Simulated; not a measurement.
# WGe2, ωPBEh: a self-consistent calculation at fixed positions

Program: an electronic-structure code (development build), plane waves with its own PAW datasets. The cell is strained, with displaced atoms. It was generated, and needn't be a real material.

## Input

Lengths are in Å, energies in eV and positions fractional. Keys for the starting density, mixing and convergence are left out.

```yaml
crystal:
  lattice:
    - [-0.022966, 3.173259, 0.019613]
    - [3.226106, -0.022966, 0.01722]
    - [1.578437, 1.548799, -4.276831]
  atoms:
    - { symbol: W, position: [0.014494, 0.963552, 0.014109] }
    - { symbol: Ge, position: [0.336796, 0.353432, 0.330663] }
    - { symbol: Ge, position: [0.643884, 0.63581, 0.667275] }
kpoints:
  mp_grid: { grid: [4, 4, 3], shift: [0, 0, 0] }
magnetization:
  spin_polarized: false
scf:
  occupations: { method: fermi_dirac }
hamiltonian:
  pseudopotentials: { kind: paw }
  xc: wpbeh
basis:
  ecutwfc: 420
```

## Result

The hybrid ran on the mesh above. Its free energy and density were then corrected to a 6×6×4 mesh, by adding the change that a PBE run showed between the two meshes.

- Free energy: -18966.6049 eV per cell, -6322.2016 eV per atom (its zero depends on the PAW datasets)
- Valence electrons: 42
- k-points at the start of the run: 26
- Spin: not polarised

Electrons near each atom are the smooth valence density's integral over a sphere (radii in Å: W 1.40, Ge 1.40). The spheres may overlap, only waves up to 11 Å⁻¹ are summed, and the values aren't ionic charges.

| Atom | Electrons |
|---|---|
| W 1 | 12.63 |
| Ge 2 | 13.45 |
| Ge 3 | 13.35 |

Long-wave Fourier components of the smooth valence density, as its integral over the cell times exp(-iG·r), in electrons:

| h k l | d, Å | Re | Im |
|---|---|---|---|
| 0 0 1 | 4.295 | -1.17 | -0.98 |
| 0 1 0 | 3.031 | -5.05 | 1.29 |
| 0 1 1 | 3.009 | 0.22 | 0.76 |
| 1 0 0 | 2.988 | -3.71 | -1.35 |
| 1 0 1 | 2.964 | -1.25 | -1.88 |
| 1 -1 0 | 2.279 | 20.7 | -1.12 |
| 1 1 1 | 2.246 | 20.2 | 1.80 |
| 0 1 -1 | 2.153 | 19.4 | 1.79 |
| 0 0 2 | 2.147 | -3.75 | -0.88 |
| 1 0 -1 | 2.139 | 19.6 | 0.83 |
| 0 1 2 | 2.130 | 19.5 | 0.93 |
| 1 0 2 | 2.113 | 19.3 | 0.00 |
| 1 -1 -1 | 2.014 | -4.39 | -1.05 |
| 1 -1 1 | 2.012 | -2.63 | -1.75 |

This state isn't known to be the ground state.
